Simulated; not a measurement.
# O8Cs4As2Lu2, PBE: a self-consistent calculation at fixed positions

Program: an electronic-structure code (development build), plane waves with its own PAW datasets. The cell is a known structure type with other elements put in, at an estimated volume. It was generated, and needn't be a real material.

## Input

Lengths are in Å, energies in eV and positions fractional. Keys for the starting density, mixing and convergence are left out.

```yaml
crystal:
  lattice:
    - [6.187506, 0.0, 0.0]
    - [3.093753, -6.34624, 0.0]
    - [0.0, 0.0, -8.50419]
  atoms:
    - { symbol: O, position: [0.3648, 0.2704, 0.3687] }
    - { symbol: O, position: [0.6352, 0.7296, 0.8687] }
    - { symbol: Cs, position: [0.3953, 0.2094, 0.0] }
    - { symbol: Cs, position: [0.6047, 0.7906, 0.5] }
    - { symbol: O, position: [0.1687, 0.6626, 0.5136] }
    - { symbol: O, position: [0.8313, 0.3374, 0.0136] }
    - { symbol: As, position: [0.3031, 0.3938, 0.5543] }
    - { symbol: As, position: [0.6969, 0.6062, 0.0543] }
    - { symbol: Lu, position: [0.7932, 0.4136, 0.7661] }
    - { symbol: Lu, position: [0.2068, 0.5864, 0.2661] }
    - { symbol: O, position: [0.1039, 0.3212, 0.6587] }
    - { symbol: O, position: [0.8961, 0.6788, 0.1587] }
    - { symbol: O, position: [0.5749, 0.3212, 0.6587] }
    - { symbol: O, position: [0.4251, 0.6788, 0.1587] }
    - { symbol: Cs, position: [0.9357, 0.1286, 0.3484] }
    - { symbol: Cs, position: [0.0643, 0.8714, 0.8484] }
kpoints:
  mp_grid: { grid: [3, 3, 2], shift: [0.0, 0.5, 0.5] }
magnetization:
  spin_polarized: false
scf:
  occupations: { method: methfessel_paxton, width: 0.0167 }
  lower_state_search: "off"
hamiltonian:
  pseudopotentials: { kind: paw }
  xc: pbe
basis:
  ecutwfc: 420
```

## Result

- Free energy: -66402.8320 eV per cell, -4150.1770 eV per atom (its zero depends on the PAW datasets)
- Energy extrapolated to zero smearing: -66402.8320 eV per cell
- Valence electrons: 164
- k-points at the start of the run: 4
- Spin: not polarised

Electrons near each atom are the smooth valence density's integral over a sphere (radii in Å: O 0.95, Cs 1.40, As 1.40, Lu 1.40). The spheres may overlap, only waves up to 11 Å⁻¹ are summed, and the values aren't ionic charges.

| Atom | Electrons |
|---|---|
| O 1 | 5.73 |
| O 2 | 5.73 |
| Cs 3 | 6.72 |
| Cs 4 | 6.72 |
| O 5 | 5.76 |
| O 6 | 5.76 |
| As 7 | 16.17 |
| As 8 | 16.17 |
| Lu 9 | 23.65 |
| Lu 10 | 23.65 |
| O 11 | 5.82 |
| O 12 | 5.82 |
| O 13 | 5.82 |
| O 14 | 5.82 |
| Cs 15 | 6.71 |
| Cs 16 | 6.71 |

Long-wave Fourier components of the smooth valence density, as its integral over the cell times exp(-iG·r), in electrons:

| h k l | d, Å | Re | Im |
|---|---|---|---|
| 0 1 0 | 6.346 | -64.0 | 0.00 |
| 1 0 0 | 5.562 | 1.90 | 0.00 |
| 1 1 0 | 5.562 | 1.90 | 0.00 |
| 0 1 1 | 5.086 | 28.2 | 14.9 |
| 0 1 -1 | 5.086 | -28.2 | 14.9 |
| 1 0 1 | 4.655 | -32.6 | 32.6 |
| 1 0 -1 | 4.655 | 32.6 | 32.6 |
| 1 1 1 | 4.655 | 32.6 | -32.6 |
| 1 1 -1 | 4.655 | -32.6 | -32.6 |
| 0 0 2 | 4.252 | -13.9 | -7.82 |
| 0 1 2 | 3.533 | 17.1 | 17.0 |
| 0 1 -2 | 3.533 | 17.1 | -17.0 |
| 1 2 0 | 3.492 | -3.18 | 0.00 |
| 1 -1 0 | 3.492 | -3.18 | 0.00 |

This state isn't known to be the ground state.
